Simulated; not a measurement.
# Th2Sb2, PBE: a self-consistent calculation at fixed positions

Program: an electronic-structure code (development build), plane waves with its own PAW datasets. The cell is strained, with displaced atoms. It was generated, and needn't be a real material.

## Input

Lengths are in Å, energies in eV and positions fractional. Keys for the starting density, mixing and convergence are left out.

```yaml
crystal:
  lattice:
    - [-3.177462, 6.37063, 3.179921]
    - [3.156024, -0.004024, 3.16653]
    - [3.161684, 3.182268, -0.009684]
  atoms:
    - { symbol: Th, position: [0.982683, 0.994495, 0.025551] }
    - { symbol: Th, position: [0.50565, 0.479932, 0.999163] }
    - { symbol: Sb, position: [0.252622, 0.742114, 0.488807] }
    - { symbol: Sb, position: [0.737441, 0.252071, 0.497787] }
kpoints:
  mp_grid: { grid: [3, 5, 5], shift: [0.0, 0.0, 0.0] }
magnetization:
  spin_polarized: false
scf:
  occupations: { method: fermi_dirac }
  lower_state_search: "off"
hamiltonian:
  pseudopotentials: { kind: paw }
  xc: pbe
basis:
  ecutwfc: 420
```

## Result

- Free energy: -39439.8585 eV per cell, -9859.9646 eV per atom (its zero depends on the PAW datasets)
- Energy extrapolated to zero smearing: -39439.8102 eV per cell
- Valence electrons: 54
- k-points at the start of the run: 38
- Spin: not polarised

Electrons near each atom are the smooth valence density's integral over a sphere (radii in Å: Th 1.40, Sb 1.40). The spheres may overlap, only waves up to 11 Å⁻¹ are summed, and the values aren't ionic charges.

| Atom | Electrons |
|---|---|
| Th 1 | 8.49 |
| Th 2 | 8.54 |
| Sb 3 | 13.31 |
| Sb 4 | 13.41 |

Long-wave Fourier components of the smooth valence density, as its integral over the cell times exp(-iG·r), in electrons:

| h k l | d, Å | Re | Im |
|---|---|---|---|
| 1 0 0 | 7.346 | -1.35 | 1.36 |
| 1 0 1 | 3.839 | 0.39 | -0.08 |
| 0 1 0 | 3.825 | -0.65 | -0.53 |
| 0 1 1 | 3.812 | 1.25 | -1.42 |
| 2 0 0 | 3.673 | -10.1 | -0.51 |
| 0 0 1 | 3.671 | -10.1 | -1.72 |
| 1 -1 0 | 3.662 | -10.1 | -0.74 |
| 1 1 1 | 3.656 | -9.99 | -1.48 |
| 2 0 1 | 3.185 | 27.0 | 1.91 |
| 1 1 0 | 3.175 | 26.9 | 1.90 |
| 1 -1 -1 | 3.164 | 26.6 | -0.26 |
| 1 0 -1 | 2.916 | 1.18 | 1.09 |
| 2 -1 0 | 2.913 | 2.20 | 1.46 |
| 2 1 1 | 2.913 | 0.60 | 0.18 |

This state isn't known to be the ground state.
